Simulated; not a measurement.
# Al2CoLi, PBE: a self-consistent calculation at fixed positions

Program: an electronic-structure code (development build), plane waves with its own PAW datasets. The cell is a known structure type with other elements put in, then strained and with its atoms displaced. It was generated, and needn't be a real material.

## Input

Lengths are in Å, energies in eV and positions fractional. Keys for the starting density, mixing and convergence are left out.

```yaml
crystal:
  lattice:
    - [0.009504, 2.911218, 2.90925]
    - [2.907409, 0.015071, 2.903683]
    - [2.891484, 2.889726, 0.030996]
  atoms:
    - { symbol: Al, position: [0.197447, 0.288123, 0.241856] }
    - { symbol: Al, position: [0.815583, 0.762795, 0.728573] }
    - { symbol: Co, position: [0.519594, 0.545265, 0.51281] }
    - { symbol: Li, position: [0.055834, 0.040471, 0.921631] }
kpoints:
  mp_grid: { grid: [5, 5, 5], shift: [0.0, 0.0, 0.0] }
magnetization:
  spin_polarized: false
scf:
  occupations: { method: fermi_dirac }
  lower_state_search: "off"
hamiltonian:
  pseudopotentials: { kind: paw }
  xc: pbe
basis:
  ecutwfc: 420
```

## Result

- Free energy: -6406.6792 eV per cell, -1601.6698 eV per atom (its zero depends on the PAW datasets)
- Energy extrapolated to zero smearing: -6406.6441 eV per cell
- Valence electrons: 26
- k-points at the start of the run: 63
- Spin: not polarised

Electrons near each atom are the smooth valence density's integral over a sphere (radii in Å: Al 1.40, Co 1.39, Li 1.40). The spheres may overlap, only waves up to 11 Å⁻¹ are summed, and the values aren't ionic charges.

| Atom | Electrons |
|---|---|
| Al 1 | 2.52 |
| Al 2 | 2.45 |
| Co 3 | 17.03 |
| Li 4 | 3.51 |

Long-wave Fourier components of the smooth valence density, as its integral over the cell times exp(-iG·r), in electrons:

| h k l | d, Å | Re | Im |
|---|---|---|---|
| 1 1 1 | 3.362 | -10.2 | 6.15 |
| 1 0 0 | 3.347 | -10.7 | 0.92 |
| 0 1 0 | 3.338 | -11.0 | 3.26 |
| 0 0 1 | 3.314 | -11.6 | 2.07 |
| 0 1 1 | 2.895 | 12.5 | -3.95 |
| 1 0 1 | 2.893 | 13.2 | -2.31 |
| 1 1 0 | 2.891 | 12.1 | -5.85 |
| 2 1 1 | 2.058 | 9.09 | -6.18 |
| 1 2 1 | 2.054 | 8.19 | -7.27 |
| 1 -1 0 | 2.049 | 10.8 | 1.37 |
| 1 1 2 | 2.044 | 9.34 | -4.66 |
| 1 0 -1 | 2.037 | 10.3 | -1.50 |
| 0 1 -1 | 2.032 | 10.3 | -2.90 |
| 2 2 1 | 1.753 | -4.35 | 5.70 |

This state isn't known to be the ground state.
